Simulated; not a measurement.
# Li3Ca, HSE06: a self-consistent calculation at fixed positions

Program: an electronic-structure code (development build), plane waves with its own PAW datasets. The cell is a known structure type with other elements put in, at an estimated volume. It was generated, and needn't be a real material.

## Input

Lengths are in Å, energies in eV and positions fractional. Keys for the starting density, mixing and convergence are left out.

```yaml
crystal:
  lattice:
    - [0.0, 3.283775, 3.283775]
    - [3.283775, 0.0, 3.283775]
    - [3.283775, 3.283775, 0.0]
  atoms:
    - { symbol: Li, position: [0.25, 0.25, 0.25] }
    - { symbol: Li, position: [0.75, 0.75, 0.75] }
    - { symbol: Li, position: [0.5, 0.5, 0.5] }
    - { symbol: Ca, position: [0.0, 0.0, 0.0] }
kpoints:
  mp_grid: { grid: [3, 3, 3], shift: [0, 0, 0] }
magnetization:
  spin_polarized: false
scf:
  occupations: { method: cold, width: 0.0125 }
hamiltonian:
  pseudopotentials: { kind: paw }
  xc: hse06
basis:
  ecutwfc: 420
```

## Result

The hybrid ran on the mesh above. Its free energy and density were then corrected to a 5×5×5 mesh, by adding the change that a PBE run showed between the two meshes.

- Free energy: -2430.6422 eV per cell, -607.6605 eV per atom (its zero depends on the PAW datasets)
- Valence electrons: 19
- k-points at the start of the run: 4
- Spin: not polarised

Electrons near each atom are the smooth valence density's integral over a sphere (radii in Å: Li 1.40, Ca 1.40). The spheres may overlap, only waves up to 11 Å⁻¹ are summed, and the values aren't ionic charges.

| Atom | Electrons |
|---|---|
| Li 1 | 2.78 |
| Li 2 | 2.78 |
| Li 3 | 2.76 |
| Ca 4 | 8.46 |

Long-wave Fourier components of the smooth valence density, as its integral over the cell times exp(-iG·r), in electrons:

| h k l | d, Å | Re | Im |
|---|---|---|---|
| 0 0 1 | 3.792 | 4.42 | 0.00 |
| 0 1 0 | 3.792 | 4.42 | 0.00 |
| 1 0 0 | 3.792 | 4.42 | 0.00 |
| 1 1 1 | 3.792 | 4.42 | 0.00 |
| 0 1 1 | 3.284 | 4.03 | 0.00 |
| 1 0 1 | 3.284 | 4.03 | 0.00 |
| 1 1 0 | 3.284 | 4.03 | 0.00 |
| 1 1 2 | 2.322 | 9.13 | 0.00 |
| 1 -1 0 | 2.322 | 9.13 | 0.00 |
| 0 1 -1 | 2.322 | 9.13 | 0.00 |
| 1 0 -1 | 2.322 | 9.13 | 0.00 |
| 1 2 1 | 2.322 | 9.13 | 0.00 |
| 2 1 1 | 2.322 | 9.13 | 0.00 |
| 0 1 2 | 1.980 | 2.11 | 0.00 |

This state isn't known to be the ground state.
